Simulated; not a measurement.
# Zr2Te2Sn2, a composed functional: a self-consistent calculation at fixed positions

Program: an electronic-structure code (development build), plane waves with its own PAW datasets. The cell is a known structure type with other elements put in, then strained and with its atoms displaced. It was generated, and needn't be a real material.

## Input

Lengths are in Å, energies in eV and positions fractional. Keys for the starting density, mixing and convergence are left out.

```yaml
crystal:
  lattice:
    - [3.949803, -0.059604, -0.04899]
    - [-0.059604, 4.050705, 0.032582]
    - [-0.110003, 0.073162, 8.677193]
  atoms:
    - { symbol: Zr, position: [0.991364, 0.482589, 0.23872] }
    - { symbol: Zr, position: [0.515949, 0.014325, 0.768759] }
    - { symbol: Te, position: [0.959409, 0.508972, 0.640346] }
    - { symbol: Te, position: [0.479777, 0.001878, 0.364585] }
    - { symbol: Sn, position: [0.010897, 0.982187, 0.013337] }
    - { symbol: Sn, position: [0.513447, 0.523992, 0.011007] }
kpoints:
  mp_grid: { grid: [5, 5, 2], shift: [0.5, 0.5, 0.5] }
magnetization:
  spin_polarized: false
scf:
  occupations: { method: fermi_dirac }
  lower_state_search: "off"
hamiltonian:
  pseudopotentials: { kind: paw }
  xc: { exchange: { slater: 0.24, pbe: 0.76 }, correlation: pbesol }
basis:
  ecutwfc: 420
```

## Result

- Free energy: -34161.7039 eV per cell, -5693.6173 eV per atom (its zero depends on the PAW datasets)
- Energy extrapolated to zero smearing: -34161.6715 eV per cell
- Valence electrons: 84
- k-points at the start of the run: 25
- Spin: not polarised

Electrons near each atom are the smooth valence density's integral over a sphere (radii in Å: Zr 1.40, Te 1.40, Sn 1.40). The spheres may overlap, only waves up to 11 Å⁻¹ are summed, and the values aren't ionic charges.

| Atom | Electrons |
|---|---|
| Zr 1 | 10.18 |
| Zr 2 | 10.08 |
| Te 3 | 14.18 |
| Te 4 | 14.18 |
| Sn 5 | 12.70 |
| Sn 6 | 12.71 |

Long-wave Fourier components of the smooth valence density, as its integral over the cell times exp(-iG·r), in electrons:

| h k l | d, Å | Re | Im |
|---|---|---|---|
| 0 0 1 | 8.674 | 8.67 | -1.73 |
| 0 0 2 | 4.337 | 0.72 | -2.32 |
| 0 1 0 | 4.049 | 0.05 | 1.59 |
| 1 0 0 | 3.948 | -0.21 | 2.82 |
| 0 1 1 | 3.692 | -0.45 | -0.40 |
| 0 1 -1 | 3.647 | 0.63 | 4.53 |
| 1 0 -1 | 3.627 | 3.62 | -2.42 |
| 1 0 1 | 3.560 | -3.36 | 1.36 |
| 0 1 2 | 2.983 | 1.67 | 23.7 |
| 1 0 -2 | 2.956 | -4.11 | 19.4 |
| 0 1 -2 | 2.937 | -0.28 | -17.1 |
| 0 0 3 | 2.891 | 27.5 | -4.07 |
| 1 0 2 | 2.884 | 2.67 | -21.0 |
| 1 -1 0 | 2.869 | -13.1 | -4.50 |

This state isn't known to be the ground state.
